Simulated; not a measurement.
# CdN3H9, r2SCAN: a self-consistent calculation at fixed positions

Program: an electronic-structure code (development build), plane waves with its own PAW datasets. The system is an isolated atom, molecule or cluster in a periodic box.

## Input

Lengths are in Å, energies in eV and positions fractional. Keys for the starting density, mixing and convergence are left out.

```yaml
crystal:
  lattice:
    - [13.284771, 0.0, 0.0]
    - [0.0, 14.89846, 0.0]
    - [0.0, 0.0, 15.096277]
  atoms:
    - { symbol: Cd, position: [0.434616033, 0.488072022, 0.491915124] }
    - { symbol: "N", position: [0.474509165, 0.612733303, 0.526020753] }
    - { symbol: H, position: [0.557702976, 0.605563538, 0.553584978] }
    - { symbol: H, position: [0.483297766, 0.651487296, 0.471941939] }
    - { symbol: H, position: [0.441550417, 0.649634988, 0.570828557] }
    - { symbol: "N", position: [0.447457195, 0.411339724, 0.603225693] }
    - { symbol: H, position: [0.514849815, 0.40257825, 0.628532706] }
    - { symbol: H, position: [0.390846216, 0.430876479, 0.656054105] }
    - { symbol: H, position: [0.414513425, 0.348512704, 0.599301222] }
    - { symbol: "N", position: [0.542172678, 0.435672565, 0.400485248] }
    - { symbol: H, position: [0.609153784, 0.431179837, 0.424238617] }
    - { symbol: H, position: [0.522053585, 0.365894337, 0.376468528] }
    - { symbol: H, position: [0.53190462, 0.465635291, 0.343945895] }
kpoints:
  mp_grid: { grid: [1, 1, 1], shift: [0.0, 0.0, 0.0] }
magnetization:
  spin_polarized: false
scf:
  occupations: { method: fermi_dirac }
  lower_state_search: "off"
hamiltonian:
  pseudopotentials: { kind: paw }
  xc: r2scan
basis:
  ecutwfc: 500
```

## Result

- Free energy: -9564.4502 eV per cell, -735.7269 eV per atom (its zero depends on the PAW datasets)
- Energy extrapolated to zero smearing: -9564.4474 eV per cell
- Valence electrons: 44
- k-points at the start of the run: 1
- Spin: not polarised

Electrons near each atom are the smooth valence density's integral over a sphere (radii in Å: Cd 1.40, N 1.02, H 0.66). The spheres may overlap, only waves up to 11 Å⁻¹ are summed, and the values aren't ionic charges.

| Atom | Electrons |
|---|---|
| Cd 1 | 19.18 |
| N 2 | 5.48 |
| H 3 | 0.71 |
| H 4 | 0.98 |
| H 5 | 1.04 |
| N 6 | 5.47 |
| H 7 | 1.02 |
| H 8 | 0.77 |
| H 9 | 0.93 |
| N 10 | 5.52 |
| H 11 | 1.06 |
| H 12 | 0.77 |
| H 13 | 1.04 |

Long-wave Fourier components of the smooth valence density, as its integral over the cell times exp(-iG·r), in electrons:

| h k l | d, Å | Re | Im |
|---|---|---|---|
| 0 0 1 | 15.096 | -39.3 | 0.50 |
| 0 1 0 | 14.899 | -38.7 | -3.67 |
| 1 0 0 | 13.285 | -39.8 | -9.28 |
| 0 1 1 | 10.604 | 34.5 | 2.31 |
| 0 1 -1 | 10.604 | 35.0 | 1.91 |
| 1 0 1 | 9.973 | 38.1 | 8.48 |
| 1 0 -1 | 9.973 | 33.1 | 9.22 |
| 1 1 0 | 9.915 | 34.5 | 11.6 |
| 1 -1 0 | 9.915 | 35.5 | 5.42 |
| 1 1 1 | 8.288 | -32.8 | -11.3 |
| 1 1 -1 | 8.288 | -29.4 | -8.43 |
| 1 -1 1 | 8.288 | -34.1 | -5.54 |
| 1 -1 -1 | 8.288 | -29.5 | -7.46 |
| 0 0 2 | 7.548 | 28.1 | -0.59 |

This state isn't known to be the ground state.
